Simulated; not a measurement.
# Dy4Ge4Al2, a composed functional +U: a self-consistent calculation at fixed positions

Program: an electronic-structure code (development build), plane waves with its own PAW datasets. The cell is a slab in vacuum. It was generated, and needn't be a real material.

## Input

Lengths are in Å, energies in eV and positions fractional. Keys for the starting density, mixing and convergence are left out.

```yaml
crystal:
  lattice:
    - [4.261439, 0.0, 0.0]
    - [0.018049, -6.995036, 0.0]
    - [0.0, 0.0, 23.35897424]
  atoms:
    - { symbol: Dy, position: [0.523394, 0.657109, 0.63611416] }
    - { symbol: Dy, position: [0.508822, 0.168595, 0.37843073] }
    - { symbol: Dy, position: [0.455967, 0.25583, 0.51217118] }
    - { symbol: Dy, position: [0.479986, 0.855992, 0.47321432] }
    - { symbol: Ge, position: [0.930105, 0.127771, 0.45329625] }
    - { symbol: Ge, position: [0.975296, 0.609701, 0.53486707] }
    - { symbol: Ge, position: [0.925751, 0.834309, 0.36388584] }
    - { symbol: Ge, position: [0.061771, 0.416244, 0.60328081] }
    - { symbol: Al, position: [0.066788, 0.024348, 0.56662915] }
    - { symbol: Al, position: [0.00214, 0.474424, 0.41724324] }
kpoints:
  mp_grid: { grid: [4, 3, 1], shift: [0.0, 0.5, 0.0] }
magnetization:
  spin_polarized: false
scf:
  occupations: { method: fermi_dirac, width: 0.1097 }
hamiltonian:
  pseudopotentials: { kind: paw }
  xc: { exchange: r2scan, correlation: pbe }
  hubbard:
    projectors: all-electron-ortho-atomic
    sites: [{ species: Dy, l: f, u_eff: 6.21 }]
efield:
  axis: 3
  dipole_correction: true
basis:
  ecutwfc: 500
```

## Result

- Free energy: -60730.3789 eV per cell, -6073.0379 eV per atom (its zero depends on the PAW datasets)
- Energy extrapolated to zero smearing: -60730.2698 eV per cell
- Valence electrons: 142
- k-points at the start of the run: 7
- Spin: not polarised

Electrons near each atom are the smooth valence density's integral over a sphere (radii in Å: Dy 1.40, Ge 1.40, Al 1.40). The spheres may overlap, only waves up to 11 Å⁻¹ are summed, and the values aren't ionic charges.

| Atom | Electrons |
|---|---|
| Dy 1 | 17.96 |
| Dy 2 | 18.11 |
| Dy 3 | 18.19 |
| Dy 4 | 18.06 |
| Ge 5 | 13.46 |
| Ge 6 | 13.24 |
| Ge 7 | 12.67 |
| Ge 8 | 13.32 |
| Al 9 | 1.91 |
| Al 10 | 1.88 |

Eigenvalues of the Hubbard occupation matrices (for one spin):

- Dy 1 4f: 0.00 0.00 0.98 0.99 1.00 1.00 1.00
- Dy 2 4f: 0.00 0.00 0.96 0.98 0.99 0.99 1.00
- Dy 3 4f: 0.00 0.00 0.94 0.97 0.99 0.99 1.00
- Dy 4 4f: 0.00 0.00 0.94 0.99 0.99 0.99 1.00

Long-wave Fourier components of the smooth valence density, as the integral over the cell of the density times exp(-iG·r), in electrons:

| h k l | d, Å | Re | Im |
|---|---|---|---|
| 0 0 1 | 23.359 | -119 | -3.94 |
| 0 0 2 | 11.680 | 64.1 | 5.97 |
| 0 0 3 | 7.786 | -10.2 | -5.52 |
| 0 1 0 | 6.995 | 3.76 | -1.73 |
| 0 1 1 | 6.701 | -14.6 | -25.0 |
| 0 1 -1 | 6.701 | 5.60 | 34.7 |
| 0 1 2 | 6.001 | 20.0 | 33.4 |
| 0 1 -2 | 6.001 | -7.48 | -55.1 |
| 0 0 4 | 5.840 | -15.1 | 3.57 |
| 0 1 3 | 5.204 | -16.8 | -25.4 |
| 0 1 -3 | 5.204 | 0.72 | 51.3 |
| 0 0 5 | 4.672 | 6.19 | -1.94 |
| 0 1 4 | 4.483 | 7.44 | 12.5 |
| 0 1 -4 | 4.483 | 10.1 | -27.2 |

This state isn't known to be the ground state. Spin polarisation was switched off, and a magnetic state may lie much lower.
